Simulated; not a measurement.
# Bi4Cd4Se4, r2SCAN: a self-consistent calculation at fixed positions

Program: an electronic-structure code (development build), plane waves with its own PAW datasets. The cell is a known structure type with other elements put in, then strained and with its atoms displaced. It was generated, and needn't be a real material.

## Input

Lengths are in Å, energies in eV and positions fractional. Keys for the starting density, mixing and convergence are left out.

```yaml
crystal:
  lattice:
    - [8.037434, -0.065712, 0.023932]
    - [-0.03189, 3.789522, -0.004411]
    - [0.029098, -0.01105, 9.914713]
  atoms:
    - { symbol: Bi, position: [0.871296, 0.265263, 0.368965] }
    - { symbol: Bi, position: [0.628988, 0.765748, 0.874016] }
    - { symbol: Bi, position: [0.37992, 0.262811, 0.127621] }
    - { symbol: Bi, position: [0.131916, 0.766664, 0.62551] }
    - { symbol: Cd, position: [0.014467, 0.7437, 0.176677] }
    - { symbol: Cd, position: [0.494374, 0.232559, 0.67421] }
    - { symbol: Cd, position: [0.521906, 0.76225, 0.329168] }
    - { symbol: Cd, position: [0.99474, 0.258248, 0.817938] }
    - { symbol: Se, position: [0.177845, 0.2442, 0.457795] }
    - { symbol: Se, position: [0.32569, 0.72353, 0.945583] }
    - { symbol: Se, position: [0.665608, 0.260091, 0.04899] }
    - { symbol: Se, position: [0.820332, 0.739225, 0.561692] }
kpoints:
  mp_grid: { grid: [3, 5, 2], shift: [0.0, 0.0, 0.0] }
magnetization:
  spin_polarized: false
scf:
  occupations: { method: fermi_dirac }
  lower_state_search: "off"
hamiltonian:
  pseudopotentials: { kind: paw }
  xc: r2scan
basis:
  ecutwfc: 500
```

## Result

- Free energy: -104624.5384 eV per cell, -8718.7115 eV per atom (its zero depends on the PAW datasets)
- Energy extrapolated to zero smearing: -104624.4624 eV per cell
- Valence electrons: 204
- k-points at the start of the run: 16
- Spin: not polarised

Electrons near each atom are the smooth valence density's integral over a sphere (radii in Å: Bi 1.40, Cd 1.40, Se 1.40). The spheres may overlap, only waves up to 11 Å⁻¹ are summed, and the values aren't ionic charges.

| Atom | Electrons |
|---|---|
| Bi 1 | 12.93 |
| Bi 2 | 13.03 |
| Bi 3 | 13.04 |
| Bi 4 | 13.06 |
| Cd 5 | 18.69 |
| Cd 6 | 18.68 |
| Cd 7 | 18.68 |
| Cd 8 | 18.70 |
| Se 9 | 15.30 |
| Se 10 | 15.27 |
| Se 11 | 15.38 |
| Se 12 | 15.19 |

Long-wave Fourier components of the smooth valence density, as its integral over the cell times exp(-iG·r), in electrons:

| h k l | d, Å | Re | Im |
|---|---|---|---|
| 0 0 1 | 9.915 | -1.23 | 2.31 |
| 1 0 0 | 8.037 | -2.07 | 0.86 |
| 1 0 1 | 6.261 | -16.2 | 0.33 |
| 1 0 -1 | 6.225 | -18.2 | -1.18 |
| 0 0 2 | 4.957 | 1.18 | -2.24 |
| 1 0 2 | 4.230 | -9.69 | -3.55 |
| 1 0 -2 | 4.208 | 2.48 | -0.86 |
| 2 0 0 | 4.018 | 31.4 | -5.83 |
| 0 1 0 | 3.789 | -1.48 | -0.16 |
| 2 0 1 | 3.732 | 8.89 | -0.98 |
| 2 0 -1 | 3.716 | -4.79 | 2.10 |
| 0 1 -1 | 3.542 | -15.3 | -1.69 |
| 0 1 1 | 3.537 | 7.13 | 2.13 |
| 1 -1 0 | 3.449 | -1.96 | -0.83 |

This state isn't known to be the ground state.
